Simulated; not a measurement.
# SO4Zn, a composed functional: a self-consistent calculation at fixed positions

Program: an electronic-structure code (development build), plane waves with its own PAW datasets. The cell matches entry 1539120 of the Crystallography Open Database, at 0.989 times its volume per atom.

## Input

Lengths are in Å, energies in eV and positions fractional. Keys for the starting density, mixing and convergence are left out.

```yaml
crystal:
  lattice:
    - [0.0, 3.574892, 3.574892]
    - [3.574892, 0.0, 3.574892]
    - [3.574892, 3.574892, 0.0]
  atoms:
    - { symbol: S, position: [0.0, 0.0, 0.0] }
    - { symbol: O, position: [0.88, 0.88, 0.88] }
    - { symbol: O, position: [0.88, 0.88, 0.36] }
    - { symbol: O, position: [0.36, 0.88, 0.88] }
    - { symbol: O, position: [0.88, 0.36, 0.88] }
    - { symbol: Zn, position: [0.75, 0.75, 0.75] }
kpoints:
  mp_grid: { grid: [3, 3, 3], shift: [0, 0, 0] }
magnetization:
  spin_polarized: false
scf:
  occupations: { method: fermi_dirac }
hamiltonian:
  pseudopotentials: { kind: paw }
  xc: { preset: r2scan0, exx: 0.293 }
basis:
  ecutwfc: 500
```

## Result

The hybrid ran on the mesh above. Its free energy and density were then corrected to a 4×4×4 mesh, by adding the change that an r2SCAN run showed between the two meshes.

- Free energy: -6496.3293 eV per cell, -1082.7215 eV per atom (its zero depends on the PAW datasets)
- Valence electrons: 42
- k-points at the start of the run: 4
- Spin: not polarised

Electrons near each atom are the smooth valence density's integral over a sphere (radii in Å: S 1.32, O 0.95, Zn 1.40). The spheres may overlap, only waves up to 11 Å⁻¹ are summed, and the values aren't ionic charges.

| Atom | Electrons |
|---|---|
| S 1 | 9.95 |
| O 2 | 6.18 |
| O 3 | 6.18 |
| O 4 | 6.18 |
| O 5 | 6.18 |
| Zn 6 | 15.61 |

Long-wave Fourier components of the smooth valence density, as the integral over the cell of the density times exp(-iG·r), in electrons:

| h k l | d, Å | Re | Im |
|---|---|---|---|
| 0 0 1 | 4.128 | 11.5 | 16.3 |
| 0 1 0 | 4.128 | 11.5 | 16.3 |
| 1 0 0 | 4.128 | 11.5 | 16.3 |
| 1 1 1 | 4.128 | 11.5 | -16.3 |
| 0 1 1 | 3.575 | -5.01 | 0.00 |
| 1 0 1 | 3.575 | -5.01 | 0.00 |
| 1 1 0 | 3.575 | -5.01 | 0.00 |
| 0 1 -1 | 2.528 | 9.14 | 0.00 |
| 1 0 -1 | 2.528 | 9.14 | 0.00 |
| 1 1 2 | 2.528 | 9.14 | 0.00 |
| 1 2 1 | 2.528 | 9.14 | 0.00 |
| 1 -1 0 | 2.528 | 9.14 | 0.00 |
| 2 1 1 | 2.528 | 9.14 | 0.00 |
| 0 1 2 | 2.156 | -3.65 | -1.94 |

This state isn't known to be the ground state.
